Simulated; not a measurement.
# AlTl, PBE: a self-consistent calculation at fixed positions

Program: an electronic-structure code (development build), plane waves with its own PAW datasets. The cell is a known structure type with other elements put in, then strained and with its atoms displaced. It was generated, and needn't be a real material.

## Input

Lengths are in Å, energies in eV and positions fractional. Keys for the starting density, mixing and convergence are left out.

```yaml
crystal:
  lattice:
    - [3.390034, -0.044456, 0.020122]
    - [-0.044456, 3.597243, -0.032953]
    - [0.020122, -0.032953, 3.739248]
  atoms:
    - { symbol: Al, position: [0.981187, 0.869977, 0.025897] }
    - { symbol: Tl, position: [0.471989, 0.523877, 0.416327] }
kpoints:
  mp_grid: { grid: [5, 5, 5], shift: [0.0, 0.0, 0.5] }
magnetization:
  spin_polarized: false
scf:
  occupations: { method: fermi_dirac, width: 0.037 }
  lower_state_search: "off"
hamiltonian:
  pseudopotentials: { kind: paw }
  xc: pbe
basis:
  ecutwfc: 420
```

## Result

- Free energy: -11980.2800 eV per cell, -5990.1400 eV per atom (its zero depends on the PAW datasets)
- Energy extrapolated to zero smearing: -11980.2785 eV per cell
- Valence electrons: 16
- k-points at the start of the run: 63
- Spin: not polarised

Electrons near each atom are the smooth valence density's integral over a sphere (radii in Å: Al 1.40, Tl 1.40). The spheres may overlap, only waves up to 11 Å⁻¹ are summed, and the values aren't ionic charges.

| Atom | Electrons |
|---|---|
| Al 1 | 1.97 |
| Tl 2 | 11.45 |

Long-wave Fourier components of the smooth valence density, as its integral over the cell times exp(-iG·r), in electrons:

| h k l | d, Å | Re | Im |
|---|---|---|---|
| 0 0 1 | 3.739 | -6.34 | -4.39 |
| 0 1 0 | 3.596 | -7.50 | 1.87 |
| 1 0 0 | 3.389 | -6.94 | -1.28 |
| 0 1 -1 | 2.615 | 4.59 | -3.50 |
| 0 1 1 | 2.569 | 5.42 | 2.19 |
| 1 0 1 | 2.525 | 4.34 | 3.57 |
| 1 -1 0 | 2.498 | 5.26 | 1.69 |
| 1 0 -1 | 2.497 | 5.21 | -1.84 |
| 1 1 0 | 2.436 | 5.31 | 0.18 |
| 1 -1 1 | 2.097 | -2.77 | -3.04 |
| 1 -1 -1 | 2.058 | -3.97 | 0.84 |
| 1 1 -1 | 2.045 | -3.50 | 1.79 |
| 1 1 1 | 2.037 | -3.40 | -2.11 |
| 0 0 2 | 1.869 | 1.46 | 2.87 |

This state isn't known to be the ground state.
